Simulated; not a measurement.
# Fe4S4, PBE: a self-consistent calculation at fixed positions

Program: an electronic-structure code (development build), plane waves with its own PAW datasets. The cell is a known structure type with other elements put in, at an estimated volume. It was generated, and needn't be a real material.

## Input

Lengths are in Å, energies in eV and positions fractional. Keys for the starting density, mixing and convergence are left out.

```yaml
crystal:
  lattice:
    - [3.370623, 0.0, 0.0]
    - [0.0, 6.741246, 0.0]
    - [0.0, 0.0, 5.991164]
  atoms:
    - { symbol: Fe, position: [0.0, 0.25, 0.19], spin: 4.0 }
    - { symbol: Fe, position: [0.0, 0.75, 0.19], spin: 4.0 }
    - { symbol: Fe, position: [0.5, 0.0, 0.81], spin: -4.0 }
    - { symbol: Fe, position: [0.5, 0.5, 0.81], spin: -4.0 }
    - { symbol: S, position: [0.0, 0.25, 0.69] }
    - { symbol: S, position: [0.0, 0.75, 0.69] }
    - { symbol: S, position: [0.5, 0.0, 0.31] }
    - { symbol: S, position: [0.5, 0.5, 0.31] }
kpoints:
  mp_grid: { grid: [5, 3, 3], shift: [0.5, 0.0, 0.0] }
magnetization:
  spin_polarized: true
scf:
  occupations: { method: fermi_dirac, width: 0.079 }
hamiltonian:
  pseudopotentials: { kind: paw }
  xc: pbe
basis:
  ecutwfc: 420
```

## Result

- Free energy: -21529.8561 eV per cell, -2691.2320 eV per atom (its zero depends on the PAW datasets)
- Energy extrapolated to zero smearing: -21529.7845 eV per cell
- Valence electrons: 88
- k-points at the start of the run: 23 (the crystal's symmetry wasn't imposed)
- Spin: collinear
- Total spin moment of the cell: about 0.0 μB

Electrons near each atom are the smooth valence density's integral over a sphere (radii in Å: Fe 1.40, S 1.32). The spheres may overlap, only waves up to 11 Å⁻¹ are summed, and the values aren't ionic charges. The spin moments are the program's own, from other spheres that don't overlap.

| Atom | Electrons | Spin moment, μB |
|---|---|---|
| Fe 1 | 15.15 | 3.10 |
| Fe 2 | 15.15 | -3.10 |
| Fe 3 | 15.15 | 3.10 |
| Fe 4 | 15.15 | -3.10 |
| S 5 | 5.31 | 0.05 |
| S 6 | 5.31 | -0.05 |
| S 7 | 5.31 | 0.05 |
| S 8 | 5.31 | -0.05 |

Long-wave Fourier components of the smooth valence density, as its integral over the cell times exp(-iG·r), in electrons:

| h k l | d, Å | Re | Im |
|---|---|---|---|
| 0 0 1 | 5.991 | 14.0 | 0.00 |
| 0 2 0 | 3.371 | 0.00 | -0.04 |
| 0 0 2 | 2.996 | -40.7 | 0.00 |
| 0 2 1 | 2.938 | 0.00 | 32.3 |
| 0 2 -1 | 2.938 | 0.00 | -32.3 |
| 1 0 1 | 2.938 | 0.00 | -32.3 |
| 1 0 -1 | 2.938 | 0.00 | 32.3 |
| 1 2 0 | 2.383 | -45.1 | 0.00 |
| 1 -2 0 | 2.383 | -45.1 | 0.00 |
| 0 2 2 | 2.239 | 0.00 | 28.9 |
| 0 2 -2 | 2.239 | 0.00 | -28.9 |
| 1 0 2 | 2.239 | 0.00 | -28.9 |
| 1 0 -2 | 2.239 | 0.00 | 28.9 |
| 1 2 1 | 2.215 | -11.8 | 0.00 |

This state isn't known to be the ground state.
